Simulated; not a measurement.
# F9Cu3Cs3, a composed functional: a self-consistent calculation at fixed positions

Program: an electronic-structure code (development build), plane waves with its own PAW datasets. The cell is a known structure type with other elements put in, at an estimated volume. It was generated, and needn't be a real material.

## Input

Lengths are in Å, energies in eV and positions fractional. Keys for the starting density, mixing and convergence are left out.

```yaml
crystal:
  lattice:
    - [3.108711, 5.384445, 0.0]
    - [-3.108711, 5.384445, 0.0]
    - [-3.108711, 1.794812, 7.56517]
  atoms:
    - { symbol: F, position: [0.7036, 0.0188, 0.6848] }
    - { symbol: F, position: [0.2776, 0.0188, 0.6848] }
    - { symbol: F, position: [0.7036, 0.5928, 0.6848] }
    - { symbol: F, position: [0.7224, 0.9812, 0.3152] }
    - { symbol: F, position: [0.2964, 0.9812, 0.3152] }
    - { symbol: F, position: [0.2964, 0.4072, 0.3152] }
    - { symbol: Cu, position: [0.5, 0.0, 0.5] }
    - { symbol: Cs, position: [0.0, 0.0, 0.0] }
    - { symbol: F, position: [0.5, 0.5, 0.0] }
    - { symbol: F, position: [0.0, 0.5, 0.0] }
    - { symbol: F, position: [0.5, 0.0, 0.0] }
    - { symbol: Cu, position: [0.3776, 0.2448, 0.1328] }
    - { symbol: Cu, position: [0.6224, 0.7552, 0.8672] }
    - { symbol: Cs, position: [0.2192, 0.5616, 0.6576] }
    - { symbol: Cs, position: [0.7808, 0.4384, 0.3424] }
kpoints:
  mp_grid: { grid: [4, 4, 3], shift: [0.0, 0.0, 0.5] }
magnetization:
  spin_polarized: false
scf:
  occupations: { method: fermi_dirac }
  lower_state_search: "off"
hamiltonian:
  pseudopotentials: { kind: paw }
  xc: { exchange: { rpbe: 0.17, rpw86: 0.83 }, correlation: pbe }
basis:
  ecutwfc: 420
```

## Result

- Free energy: -44438.1370 eV per cell, -2962.5425 eV per atom (its zero depends on the PAW datasets)
- Energy extrapolated to zero smearing: -44437.9277 eV per cell
- Valence electrons: 147
- k-points at the start of the run: 17
- Spin: not polarised

Electrons near each atom are the smooth valence density's integral over a sphere (radii in Å: F 0.96, Cu 1.40, Cs 1.40). The spheres may overlap, only waves up to 11 Å⁻¹ are summed, and the values aren't ionic charges.

| Atom | Electrons |
|---|---|
| F 1 | 6.68 |
| F 2 | 6.68 |
| F 3 | 6.68 |
| F 4 | 6.68 |
| F 5 | 6.68 |
| F 6 | 6.68 |
| Cu 7 | 18.53 |
| Cs 8 | 6.69 |
| F 9 | 6.68 |
| F 10 | 6.68 |
| F 11 | 6.68 |
| Cu 12 | 18.54 |
| Cu 13 | 18.54 |
| Cs 14 | 6.70 |
| Cs 15 | 6.70 |

Long-wave Fourier components of the smooth valence density, as its integral over the cell times exp(-iG·r), in electrons:

| h k l | d, Å | Re | Im |
|---|---|---|---|
| 0 0 1 | 7.565 | 9.57 | 0.00 |
| 0 1 1 | 5.239 | -49.3 | 0.00 |
| 1 0 0 | 5.239 | -49.3 | 0.00 |
| 1 1 0 | 5.239 | -49.3 | 0.00 |
| 0 1 0 | 4.865 | 21.4 | 0.00 |
| 1 0 -1 | 4.865 | 21.4 | 0.00 |
| 1 1 1 | 4.865 | 21.4 | 0.00 |
| 0 1 2 | 3.906 | -17.6 | 0.00 |
| 1 0 1 | 3.906 | -17.6 | 0.00 |
| 1 1 -1 | 3.906 | -17.6 | 0.00 |
| 0 0 2 | 3.783 | 6.75 | 0.00 |
| 0 1 -1 | 3.470 | 10.3 | 0.00 |
| 1 0 -2 | 3.470 | 10.3 | 0.00 |
| 1 1 2 | 3.470 | 10.3 | 0.00 |

This state isn't known to be the ground state.
